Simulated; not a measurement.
# SeH3, BLYP: a self-consistent calculation at fixed positions

Program: an electronic-structure code (development build), plane waves with its own PAW datasets. The system is an isolated atom, molecule or cluster in a periodic box.

## Input

Lengths are in Å, energies in eV and positions fractional. Keys for the starting density, mixing and convergence are left out.

```yaml
crystal:
  lattice:
    - [13.186865, 0.0, 0.0]
    - [0.0, 12.627293, 0.0]
    - [0.0, 0.0, 12.83561]
  atoms:
    - { symbol: Se, position: [0.513908953, 0.52681902, 0.511456643] }
    - { symbol: H, position: [0.416258248, 0.565295475, 0.455116559] }
    - { symbol: H, position: [0.583741752, 0.49132282, 0.427649437] }
    - { symbol: H, position: [0.47810284, 0.434704525, 0.572350563] }
kpoints:
  mp_grid: { grid: [1, 1, 1], shift: [0.0, 0.0, 0.0] }
magnetization:
  spin_polarized: false
scf:
  occupations: { method: fermi_dirac }
  lower_state_search: "off"
hamiltonian:
  pseudopotentials: { kind: paw }
  xc: blyp
basis:
  ecutwfc: 420
```

## Result

- Free energy: -5524.6067 eV per cell, -1381.1517 eV per atom (its zero depends on the PAW datasets)
- Energy extrapolated to zero smearing: -5524.5357 eV per cell
- Valence electrons: 19
- k-points at the start of the run: 1
- Spin: not polarised

Electrons near each atom are the smooth valence density's integral over a sphere (radii in Å: Se 1.40, H 0.66). The spheres may overlap, only waves up to 11 Å⁻¹ are summed, and the values aren't ionic charges.

| Atom | Electrons |
|---|---|
| Se 1 | 15.33 |
| H 2 | 0.64 |
| H 3 | 0.69 |
| H 4 | 0.69 |

Long-wave Fourier components of the smooth valence density, as its integral over the cell times exp(-iG·r), in electrons:

| h k l | d, Å | Re | Im |
|---|---|---|---|
| 1 0 0 | 13.187 | -18.1 | 1.22 |
| 0 0 1 | 12.836 | -18.1 | 0.85 |
| 0 1 0 | 12.627 | -18.0 | 2.58 |
| 1 0 1 | 9.198 | 17.4 | -2.09 |
| 1 0 -1 | 9.198 | 17.3 | -0.23 |
| 1 1 0 | 9.120 | 17.2 | -3.68 |
| 1 -1 0 | 9.120 | 17.3 | 1.23 |
| 0 1 1 | 9.002 | 17.3 | -3.33 |
| 0 1 -1 | 9.002 | 17.2 | -1.74 |
| 1 1 1 | 7.435 | -16.6 | 4.33 |
| 1 1 -1 | 7.435 | -16.4 | 2.83 |
| 1 -1 1 | 7.435 | -16.6 | -0.26 |
| 1 -1 -1 | 7.435 | -16.6 | -2.23 |
| 2 0 0 | 6.593 | 15.9 | -2.26 |

This state isn't known to be the ground state.
